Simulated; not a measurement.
# Sn2Se4N4C4, a composed functional: a self-consistent calculation at fixed positions

Program: an electronic-structure code (development build), plane waves with its own PAW datasets. The cell is a known structure type with other elements put in, at an estimated volume. It was generated, and needn't be a real material.

## Input

Lengths are in Å, energies in eV and positions fractional. Keys for the starting density, mixing and convergence are left out.

```yaml
crystal:
  lattice:
    - [5.020177, 0.0, 0.0]
    - [-0.328155, 5.823969, 0.0]
    - [-1.334382, -1.964219, 10.206161]
  atoms:
    - { symbol: Sn, position: [0.67838, 0.18264, 0.24364] }
    - { symbol: Sn, position: [0.32162, 0.81736, 0.75636] }
    - { symbol: Se, position: [0.23741, 0.86145, 0.09592] }
    - { symbol: Se, position: [0.76259, 0.13855, 0.90408] }
    - { symbol: Se, position: [0.1209, 0.2832, 0.62518] }
    - { symbol: Se, position: [0.8791, 0.7168, 0.37482] }
    - { symbol: "N", position: [0.3627, 0.4093, 0.15043] }
    - { symbol: "N", position: [0.6373, 0.5907, 0.84957] }
    - { symbol: "N", position: [0.4208, 0.2229, 0.40715] }
    - { symbol: "N", position: [0.5792, 0.7771, 0.59285] }
    - { symbol: C, position: [0.3161, 0.598, 0.12839] }
    - { symbol: C, position: [0.6839, 0.402, 0.87161] }
    - { symbol: C, position: [0.3003, 0.2494, 0.49937] }
    - { symbol: C, position: [0.6997, 0.7506, 0.50063] }
kpoints:
  mp_grid: { grid: [4, 3, 2], shift: [0.0, 0.0, 0.0] }
magnetization:
  spin_polarized: false
scf:
  occupations: { method: fermi_dirac, width: 0.0626 }
  lower_state_search: "off"
hamiltonian:
  pseudopotentials: { kind: paw }
  xc: { exchange: { b88: 0.14, pbe: 0.86 }, correlation: vwn5 }
basis:
  ecutwfc: 420
```

## Result

- Free energy: -36791.3099 eV per cell, -2627.9507 eV per atom (its zero depends on the PAW datasets)
- Energy extrapolated to zero smearing: -36791.3099 eV per cell
- Valence electrons: 128
- k-points at the start of the run: 14
- Spin: not polarised

Electrons near each atom are the smooth valence density's integral over a sphere (radii in Å: Sn 1.40, Se 1.40, N 1.02, C 1.06). The spheres may overlap, only waves up to 11 Å⁻¹ are summed, and the values aren't ionic charges.

| Atom | Electrons |
|---|---|
| Sn 1 | 12.02 |
| Sn 2 | 12.02 |
| Se 3 | 15.48 |
| Se 4 | 15.48 |
| Se 5 | 15.48 |
| Se 6 | 15.48 |
| N 7 | 5.30 |
| N 8 | 5.30 |
| N 9 | 5.32 |
| N 10 | 5.32 |
| C 11 | 4.82 |
| C 12 | 4.82 |
| C 13 | 4.82 |
| C 14 | 4.82 |

Long-wave Fourier components of the smooth valence density, as its integral over the cell times exp(-iG·r), in electrons:

| h k l | d, Å | Re | Im |
|---|---|---|---|
| 0 0 1 | 10.206 | -0.15 | 0.00 |
| 0 1 0 | 5.719 | 10.4 | 0.00 |
| 0 1 -1 | 5.447 | 5.15 | 0.00 |
| 0 0 2 | 5.103 | -5.45 | 0.00 |
| 1 0 0 | 4.963 | -5.46 | 0.00 |
| 1 0 -1 | 4.731 | -14.8 | 0.00 |
| 0 1 1 | 4.630 | 14.4 | 0.00 |
| 1 0 1 | 4.236 | -3.73 | 0.00 |
| 0 1 -2 | 4.225 | 2.24 | 0.00 |
| 1 -1 0 | 3.909 | -9.69 | 0.00 |
| 1 0 -2 | 3.836 | 52.2 | 0.00 |
| 1 -1 1 | 3.673 | -50.8 | 0.00 |
| 1 1 -1 | 3.664 | 16.3 | 0.00 |
| 1 -1 -1 | 3.627 | -4.33 | 0.00 |

This state isn't known to be the ground state.
